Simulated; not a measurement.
# Cl12Ir4, PBE: a self-consistent calculation at fixed positions

Program: an electronic-structure code (development build), plane waves with its own PAW datasets. The cell is a slab in vacuum. It was generated, and needn't be a real material.

## Input

Lengths are in Å, energies in eV and positions fractional. Keys for the starting density, mixing and convergence are left out.

```yaml
crystal:
  lattice:
    - [13.495715, 0.0, 0.0]
    - [-0.076825, 6.057079, 0.0]
    - [0.0, 0.0, 12.299855]
  atoms:
    - { symbol: Cl, position: [0.043245, 0.218527, 0.048546] }
    - { symbol: Cl, position: [0.923143, 0.583046, 0.207497] }
    - { symbol: Cl, position: [0.389263, 0.940976, 0.048458] }
    - { symbol: Cl, position: [0.248936, 0.230268, 0.227969] }
    - { symbol: Cl, position: [0.693922, 0.427193, 0.311436] }
    - { symbol: Cl, position: [0.8152, 0.08109, 0.149887] }
    - { symbol: Cl, position: [0.338926, 0.723183, 0.315325] }
    - { symbol: Cl, position: [0.47851, 0.421076, 0.120012] }
    - { symbol: Ir, position: [0.981405, 0.904631, 0.1201] }
    - { symbol: Ir, position: [0.187657, 0.881859, 0.301369] }
    - { symbol: Ir, position: [0.750887, 0.734306, 0.22601] }
    - { symbol: Ir, position: [0.54629, 0.737922, 0.046814] }
    - { symbol: Cl, position: [0.02163, 0.039369, 0.308937] }
    - { symbol: Cl, position: [0.151213, 0.746418, 0.149922] }
    - { symbol: Cl, position: [0.707286, 0.603501, 0.044473] }
    - { symbol: Cl, position: [0.585174, 0.886141, 0.219301] }
kpoints:
  mp_grid: { grid: [2, 3, 1], shift: [0.0, 0.0, 0.0] }
magnetization:
  spin_polarized: false
scf:
  occupations: { method: fermi_dirac }
  lower_state_search: "off"
hamiltonian:
  pseudopotentials: { kind: paw }
  xc: pbe
basis:
  ecutwfc: 420
```

## Result

- Free energy: -60693.8625 eV per cell, -3793.3664 eV per atom (its zero depends on the PAW datasets)
- Energy extrapolated to zero smearing: -60693.6208 eV per cell
- Valence electrons: 152
- k-points at the start of the run: 4
- Spin: not polarised

Electrons near each atom are the smooth valence density's integral over a sphere (radii in Å: Cl 1.28, Ir 1.40). The spheres may overlap, only waves up to 11 Å⁻¹ are summed, and the values aren't ionic charges.

| Atom | Electrons |
|---|---|
| Cl 1 | 6.24 |
| Cl 2 | 6.21 |
| Cl 3 | 6.09 |
| Cl 4 | 6.07 |
| Cl 5 | 6.22 |
| Cl 6 | 6.16 |
| Cl 7 | 6.19 |
| Cl 8 | 6.13 |
| Ir 9 | 15.77 |
| Ir 10 | 15.98 |
| Ir 11 | 15.77 |
| Ir 12 | 15.74 |
| Cl 13 | 6.15 |
| Cl 14 | 6.39 |
| Cl 15 | 6.21 |
| Cl 16 | 6.17 |

Long-wave Fourier components of the smooth valence density, as its integral over the cell times exp(-iG·r), in electrons:

| h k l | d, Å | Re | Im |
|---|---|---|---|
| 1 0 0 | 13.495 | 7.34 | 7.47 |
| 0 0 1 | 12.300 | 53.2 | -107 |
| 1 0 1 | 9.090 | -2.13 | -0.18 |
| 1 0 -1 | 9.090 | -9.71 | 27.0 |
| 2 0 0 | 6.747 | 1.16 | -15.3 |
| 0 0 2 | 6.150 | -30.1 | -39.8 |
| 0 1 0 | 6.057 | 21.4 | 49.5 |
| 2 0 1 | 5.916 | 15.7 | 10.8 |
| 2 0 -1 | 5.916 | 35.8 | -13.9 |
| 1 0 2 | 5.596 | -0.85 | -2.17 |
| 1 0 -2 | 5.596 | -34.9 | 4.41 |
| 1 -1 0 | 5.552 | 30.4 | -9.23 |
| 1 1 0 | 5.500 | 12.6 | -27.5 |
| 0 1 1 | 5.434 | 40.0 | 0.89 |

This state isn't known to be the ground state.
